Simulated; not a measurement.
# K2SeBr6Zn, a composed functional: a self-consistent calculation at fixed positions

Program: an electronic-structure code (development build), plane waves with its own PAW datasets. The cell is a crystal's, with a point defect. It was generated, and needn't be a real material.

## Input

Lengths are in Å, energies in eV and positions fractional. Keys for the starting density, mixing and convergence are left out.

```yaml
crystal:
  lattice:
    - [-0.037875, 5.211624, 5.255364]
    - [5.116563, 0.123962, 5.093527]
    - [5.362505, 5.295728, -0.121979]
  atoms:
    - { symbol: K, position: [0.232283, 0.229422, 0.249349] }
    - { symbol: K, position: [0.730648, 0.778715, 0.752019] }
    - { symbol: Se, position: [0.993427, 0.970063, 0.025541] }
    - { symbol: Br, position: [0.790257, 0.229248, 0.234199] }
    - { symbol: Br, position: [0.240581, 0.753723, 0.239584] }
    - { symbol: Br, position: [0.241492, 0.735813, 0.761731] }
    - { symbol: Br, position: [0.766688, 0.267449, 0.802052] }
    - { symbol: Br, position: [0.210375, 0.249634, 0.763528] }
    - { symbol: Br, position: [0.734363, 0.741652, 0.290705] }
    - { symbol: Zn, position: [0.540388, 0.372531, 0.590393] }
kpoints:
  mp_grid: { grid: [2, 2, 2], shift: [0, 0, 0] }
magnetization:
  spin_polarized: false
scf:
  occupations: { method: fermi_dirac, width: 0.021 }
hamiltonian:
  pseudopotentials: { kind: paw }
  xc: { exchange: pbe, correlation: pbe, exx: { coeff: 0.292 } }
basis:
  ecutwfc: 420
```

## Result

The hybrid ran on the mesh above. Its free energy and density were then corrected to a 3×3×3 mesh, by adding the change that a PBE run showed between the two meshes.

- Free energy: -28585.5823 eV per cell, -2858.5582 eV per atom (its zero depends on the PAW datasets)
- Valence electrons: 88
- k-points at the start of the run: 8
- Spin: not polarised

Electrons near each atom are the smooth valence density's integral over a sphere (radii in Å: K 1.40, Se 1.40, Br 1.40, Zn 1.40). The spheres may overlap, only waves up to 11 Å⁻¹ are summed, and the values aren't ionic charges.

| Atom | Electrons |
|---|---|
| K 1 | 7.79 |
| K 2 | 7.78 |
| Se 3 | 15.12 |
| Br 4 | 6.15 |
| Br 5 | 6.14 |
| Br 6 | 6.08 |
| Br 7 | 6.25 |
| Br 8 | 6.16 |
| Br 9 | 6.10 |
| Zn 10 | 11.03 |

Long-wave Fourier components of the smooth valence density, as its integral over the cell times exp(-iG·r), in electrons:

| h k l | d, Å | Re | Im |
|---|---|---|---|
| 0 0 1 | 6.208 | 7.31 | 3.33 |
| 1 0 0 | 6.077 | 7.18 | 3.10 |
| 1 1 1 | 6.021 | 5.57 | 0.27 |
| 0 1 0 | 5.832 | 8.07 | -4.88 |
| 0 1 1 | 5.250 | 19.9 | -1.62 |
| 1 1 0 | 5.229 | 18.8 | 4.27 |
| 1 0 1 | 5.189 | 17.6 | -10.1 |
| 1 0 -1 | 3.810 | 25.1 | 5.76 |
| 1 1 2 | 3.767 | 24.6 | -4.26 |
| 2 1 1 | 3.700 | 25.2 | 0.78 |
| 0 1 -1 | 3.666 | 17.1 | 11.6 |
| 1 -1 0 | 3.618 | 20.2 | -5.83 |
| 1 2 1 | 3.608 | 20.6 | 6.72 |
| 0 1 2 | 3.243 | 1.47 | 0.72 |

This state isn't known to be the ground state.
